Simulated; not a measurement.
# Re2O12Sr4Zn2, PBE: a self-consistent calculation at fixed positions

Program: an electronic-structure code (development build), plane waves with its own PAW datasets. The cell is a slab in vacuum. It was generated, and needn't be a real material.

## Input

Lengths are in Å, energies in eV and positions fractional. Keys for the starting density, mixing and convergence are left out.

```yaml
crystal:
  lattice:
    - [5.496152, 0.0, 0.0]
    - [2.635185, 5.133445, 0.0]
    - [0.0, 0.0, 16.67751]
  atoms:
    - { symbol: Re, position: [0.38707, 0.349047, 0.108418] }
    - { symbol: Re, position: [0.087731, 0.986261, 0.391885] }
    - { symbol: O, position: [0.210736, 0.689587, 0.038543] }
    - { symbol: O, position: [0.924288, 0.307238, 0.312272] }
    - { symbol: O, position: [0.531783, 0.025104, 0.167783] }
    - { symbol: O, position: [0.26911, 0.639663, 0.455794] }
    - { symbol: O, position: [0.26965, 0.140019, 0.024887] }
    - { symbol: O, position: [0.973888, 0.817886, 0.305413] }
    - { symbol: O, position: [0.73763, 0.215428, 0.044095] }
    - { symbol: O, position: [0.419966, 0.869981, 0.323587] }
    - { symbol: O, position: [0.486818, 0.546228, 0.183155] }
    - { symbol: O, position: [0.218961, 0.153555, 0.46436] }
    - { symbol: O, position: [0.035082, 0.481416, 0.161247] }
    - { symbol: O, position: [0.7389, 0.115786, 0.448163] }
    - { symbol: Sr, position: [0.08095, 0.988592, 0.18363] }
    - { symbol: Sr, position: [0.80094, 0.622267, 0.44018] }
    - { symbol: Sr, position: [0.691857, 0.694555, 0.040446] }
    - { symbol: Sr, position: [0.450315, 0.312581, 0.31342] }
    - { symbol: Zn, position: [0.724172, 0.638296, 0.24506] }
    - { symbol: Zn, position: [0.405937, 0.3091, 0.525543] }
kpoints:
  mp_grid: { grid: [4, 4, 1], shift: [0.5, 0.0, 0.0] }
magnetization:
  spin_polarized: false
scf:
  occupations: { method: fermi_dirac }
  lower_state_search: "off"
hamiltonian:
  pseudopotentials: { kind: paw }
  xc: pbe
basis:
  ecutwfc: 420
```

## Result

- Free energy: -49367.2728 eV per cell, -2468.3636 eV per atom (its zero depends on the PAW datasets)
- Energy extrapolated to zero smearing: -49367.1545 eV per cell
- Valence electrons: 166
- k-points at the start of the run: 8
- Spin: not polarised

Electrons near each atom are the smooth valence density's integral over a sphere (radii in Å: Re 1.40, O 0.95, Sr 1.40, Zn 1.40). The spheres may overlap, only waves up to 11 Å⁻¹ are summed, and the values aren't ionic charges.

| Atom | Electrons |
|---|---|
| Re 1 | 14.01 |
| Re 2 | 14.13 |
| O 3 | 5.51 |
| O 4 | 5.66 |
| O 5 | 5.68 |
| O 6 | 5.61 |
| O 7 | 5.46 |
| O 8 | 5.66 |
| O 9 | 5.51 |
| O 10 | 5.69 |
| O 11 | 5.77 |
| O 12 | 5.72 |
| O 13 | 5.70 |
| O 14 | 5.66 |
| Sr 15 | 8.05 |
| Sr 16 | 8.02 |
| Sr 17 | 7.98 |
| Sr 18 | 8.03 |
| Zn 19 | 11.64 |
| Zn 20 | 11.33 |

Long-wave Fourier components of the smooth valence density, as its integral over the cell times exp(-iG·r), in electrons:

| h k l | d, Å | Re | Im |
|---|---|---|---|
| 0 0 1 | 16.677 | -8.86 | -92.9 |
| 0 0 2 | 8.339 | 16.2 | -3.24 |
| 0 0 3 | 5.559 | -7.31 | -28.5 |
| 0 1 0 | 5.133 | -3.34 | -9.25 |
| 0 1 1 | 4.906 | -5.38 | 4.99 |
| 0 1 -1 | 4.906 | -13.1 | 2.78 |
| 1 0 0 | 4.889 | -9.46 | -12.1 |
| 1 1 0 | 4.801 | 0.77 | 5.77 |
| 1 0 1 | 4.692 | -8.09 | 3.63 |
| 1 0 -1 | 4.692 | -8.91 | 4.17 |
| 1 1 1 | 4.614 | -11.7 | -2.50 |
| 1 1 -1 | 4.614 | -0.31 | 1.17 |
| 0 1 2 | 4.372 | -7.96 | 2.18 |
| 0 1 -2 | 4.372 | 11.8 | -32.9 |

This state isn't known to be the ground state.
